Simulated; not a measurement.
# Mn4Sn4Ir4, r2SCAN: a self-consistent calculation at fixed positions

Program: an electronic-structure code (development build), plane waves with its own PAW datasets. The cell is disordered. It was generated, and needn't be a real material.

## Input

Lengths are in Å, energies in eV and positions fractional. Keys for the starting density, mixing and convergence are left out.

```yaml
crystal:
  lattice:
    - [5.222077, -0.097663, -0.161546]
    - [2.05199, 7.506783, 0.315178]
    - [0.182331, 1.011581, 6.302451]
  atoms:
    - { symbol: Mn, position: [0.248087, 0.609228, 0.016095] }
    - { symbol: Mn, position: [0.220821, 0.280061, 0.264397] }
    - { symbol: Mn, position: [0.825708, 0.466503, 0.945625] }
    - { symbol: Mn, position: [0.120599, 0.964282, 0.069064] }
    - { symbol: Sn, position: [0.302068, 0.054274, 0.665587] }
    - { symbol: Sn, position: [0.818747, 0.857775, 0.785205] }
    - { symbol: Sn, position: [0.011932, 0.598127, 0.524502] }
    - { symbol: Sn, position: [0.464877, 0.696474, 0.626399] }
    - { symbol: Ir, position: [0.651472, 0.82044, 0.201111] }
    - { symbol: Ir, position: [0.84212, 0.090485, 0.399309] }
    - { symbol: Ir, position: [0.629699, 0.461692, 0.351237] }
    - { symbol: Ir, position: [0.595502, 0.175872, 0.974963] }
kpoints:
  mp_grid: { grid: [4, 3, 3], shift: [0.5, 0.0, 0.0] }
magnetization:
  spin_polarized: false
scf:
  occupations: { method: gaussian, width: 0.0808 }
  lower_state_search: "off"
hamiltonian:
  pseudopotentials: { kind: paw }
  xc: r2scan
basis:
  ecutwfc: 500
```

## Result

- Free energy: -87549.2630 eV per cell, -7295.7719 eV per atom (its zero depends on the PAW datasets)
- Energy extrapolated to zero smearing: -87549.2237 eV per cell
- Valence electrons: 184
- k-points at the start of the run: 18
- Spin: not polarised

Electrons near each atom are the smooth valence density's integral over a sphere (radii in Å: Mn 1.40, Sn 1.40, Ir 1.40). The spheres may overlap, only waves up to 11 Å⁻¹ are summed, and the values aren't ionic charges.

| Atom | Electrons |
|---|---|
| Mn 1 | 14.14 |
| Mn 2 | 14.06 |
| Mn 3 | 14.10 |
| Mn 4 | 14.15 |
| Sn 5 | 12.30 |
| Sn 6 | 12.45 |
| Sn 7 | 12.28 |
| Sn 8 | 12.46 |
| Ir 9 | 15.76 |
| Ir 10 | 15.71 |
| Ir 11 | 15.72 |
| Ir 12 | 15.64 |

Long-wave Fourier components of the smooth valence density, as the integral over the cell of the density times exp(-iG·r), in electrons:

| h k l | d, Å | Re | Im |
|---|---|---|---|
| 0 1 0 | 7.388 | 3.41 | 8.09 |
| 0 0 1 | 6.247 | 12.1 | -16.2 |
| 0 1 1 | 5.349 | -12.7 | 4.04 |
| 1 0 0 | 5.059 | -2.35 | 14.2 |
| 1 1 0 | 4.767 | 0.88 | -0.60 |
| 0 1 -1 | 4.346 | 19.3 | -5.31 |
| 1 0 -1 | 4.045 | -3.30 | -3.07 |
| 1 1 1 | 3.946 | 2.58 | 5.45 |
| 1 0 1 | 3.827 | 2.73 | -3.06 |
| 1 -1 0 | 3.759 | 6.26 | -2.00 |
| 0 2 0 | 3.694 | 14.5 | -14.5 |
| 1 1 -1 | 3.650 | 4.54 | 13.3 |
| 0 2 1 | 3.516 | 14.6 | 17.5 |
| 1 -1 -1 | 3.454 | -24.7 | 6.97 |

This state isn't known to be the ground state. Spin polarisation was switched off, and a magnetic state may lie much lower.
